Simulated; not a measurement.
# PtBa2, a composed functional: a self-consistent calculation at fixed positions

Program: an electronic-structure code (development build), plane waves with its own PAW datasets. The cell is a known structure type with other elements put in, at an estimated volume. It was generated, and needn't be a real material.

## Input

Lengths are in Å, energies in eV and positions fractional. Keys for the starting density, mixing and convergence are left out.

```yaml
crystal:
  lattice:
    - [1.994578, 3.454707, 0.0]
    - [-1.994578, 3.454707, 0.0]
    - [0.0, 0.0, 6.63414]
  atoms:
    - { symbol: Pt, position: [0.0, 0.0, 0.0] }
    - { symbol: Ba, position: [0.33333, 0.33334, 0.25] }
    - { symbol: Ba, position: [0.66667, 0.66666, 0.75] }
kpoints:
  mp_grid: { grid: [3, 3, 2], shift: [0, 0, 0] }
magnetization:
  spin_polarized: false
scf:
  occupations: { method: fermi_dirac, width: 0.0197 }
hamiltonian:
  pseudopotentials: { kind: paw }
  xc:
    exchange: pbe
    correlation: pbe
    exx: { coeff: 0.35, omega: 0.178 }
basis:
  ecutwfc: 420
```

## Result

The hybrid ran on the mesh above. Its free energy and density were then corrected to a 5×5×3 mesh, by adding the change that a PBE run showed between the two meshes.

- Free energy: -24439.0698 eV per cell, -8146.3566 eV per atom (its zero depends on the PAW datasets)
- Valence electrons: 38
- k-points at the start of the run: 6
- Spin: not polarised

Electrons near each atom are the smooth valence density's integral over a sphere (radii in Å: Pt 1.40, Ba 1.40). The spheres may overlap, only waves up to 11 Å⁻¹ are summed, and the values aren't ionic charges.

| Atom | Electrons |
|---|---|
| Pt 1 | 17.34 |
| Ba 2 | 7.54 |
| Ba 3 | 7.54 |

Long-wave Fourier components of the smooth valence density, as the integral over the cell of the density times exp(-iG·r), in electrons:

| h k l | d, Å | Re | Im |
|---|---|---|---|
| 0 0 1 | 6.634 | 16.3 | 0.00 |
| 0 1 0 | 3.455 | 8.10 | 0.00 |
| 1 1 0 | 3.455 | 8.10 | 0.00 |
| 1 0 0 | 3.455 | 8.10 | 0.00 |
| 0 0 2 | 3.317 | 3.90 | 0.00 |
| 0 1 1 | 3.064 | 4.98 | 0.00 |
| 0 1 -1 | 3.064 | 17.3 | 0.00 |
| 1 1 1 | 3.064 | 17.3 | 0.00 |
| 1 1 -1 | 3.064 | 4.98 | 0.00 |
| 1 0 1 | 3.064 | 4.98 | 0.00 |
| 1 0 -1 | 3.064 | 17.3 | 0.00 |
| 0 1 2 | 2.393 | 10.5 | 0.00 |
| 0 1 -2 | 2.393 | 10.3 | 0.00 |
| 1 0 2 | 2.393 | 10.5 | 0.00 |

This state isn't known to be the ground state.
